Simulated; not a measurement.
# Au3In3Nd3, PBE: a self-consistent calculation at fixed positions

Program: an electronic-structure code (development build), plane waves with its own PAW datasets. The cell is a known structure type with other elements put in, at an estimated volume. It was generated, and needn't be a real material.

## Input

Lengths are in Å, energies in eV and positions fractional. Keys for the starting density, mixing and convergence are left out.

```yaml
crystal:
  lattice:
    - [3.91828957, 6.7866743, 0.0]
    - [-3.91828957, 6.7866743, 0.0]
    - [0.0, 0.0, 4.10618037]
  atoms:
    - { symbol: Au, position: [0.3333, 0.3334, 0.0] }
    - { symbol: Au, position: [0.6667, 0.6666, 0.0] }
    - { symbol: In, position: [0.245, 0.755, 0.0] }
    - { symbol: In, position: [0.755, 0.0, 0.0] }
    - { symbol: In, position: [0.0, 0.245, 0.0] }
    - { symbol: Nd, position: [0.585, 0.415, 0.5], spin: 3.0 }
    - { symbol: Nd, position: [0.415, 0.0, 0.5], spin: -3.0 }
    - { symbol: Nd, position: [0.0, 0.585, 0.5], spin: 3.0 }
    - { symbol: Au, position: [0.0, 0.0, 0.5] }
kpoints:
  mp_grid: { grid: [3, 3, 5], shift: [0.0, 0.0, 0.0] }
magnetization:
  spin_polarized: true
scf:
  occupations: { method: fermi_dirac, width: 0.0175 }
hamiltonian:
  pseudopotentials: { kind: paw }
  xc: pbe
basis:
  ecutwfc: 420
```

## Result

- Free energy: -78240.8580 eV per cell, -8693.4287 eV per atom (its zero depends on the PAW datasets)
- Energy extrapolated to zero smearing: -78240.8502 eV per cell
- Valence electrons: 138
- k-points at the start of the run: 23 (the crystal's symmetry wasn't imposed)
- Spin: collinear
- Total spin moment of the cell: about 3.5 μB

Electrons near each atom are the smooth valence density's integral over a sphere (radii in Å: Au 1.40, In 1.40, Nd 1.40). The spheres may overlap, only waves up to 11 Å⁻¹ are summed, and the values aren't ionic charges. The spin moments are the program's own, from other spheres that don't overlap.

| Atom | Electrons | Spin moment, μB |
|---|---|---|
| Au 1 | 17.91 | 0.00 |
| Au 2 | 17.91 | 0.00 |
| In 3 | 11.53 | 0.00 |
| In 4 | 11.53 | 0.00 |
| In 5 | 11.53 | 0.00 |
| Nd 6 | 11.54 | 3.33 |
| Nd 7 | 11.54 | -3.32 |
| Nd 8 | 11.54 | 3.33 |
| Au 9 | 17.98 | 0.00 |

Long-wave Fourier components of the smooth valence density, as its integral over the cell times exp(-iG·r), in electrons:

| h k l | d, Å | Re | Im |
|---|---|---|---|
| 0 1 0 | 6.787 | 3.70 | 0.00 |
| 1 0 0 | 6.787 | 3.72 | 0.00 |
| 1 1 0 | 6.787 | 3.72 | 0.00 |
| 0 0 1 | 4.106 | 16.1 | 0.00 |
| 1 -1 0 | 3.918 | 23.2 | 1.46 |
| 1 2 0 | 3.918 | 23.2 | 1.46 |
| 2 1 0 | 3.918 | 23.2 | -1.46 |
| 0 1 1 | 3.513 | -11.8 | 0.00 |
| 0 1 -1 | 3.513 | -11.8 | 0.00 |
| 1 0 1 | 3.513 | -11.8 | 0.00 |
| 1 0 -1 | 3.513 | -11.8 | 0.00 |
| 1 1 1 | 3.513 | -11.8 | 0.00 |
| 1 1 -1 | 3.513 | -11.8 | 0.00 |
| 0 2 0 | 3.393 | 6.48 | 0.00 |

This state isn't known to be the ground state. An open f shell has many self-consistent states, and a run often ends in a higher one.
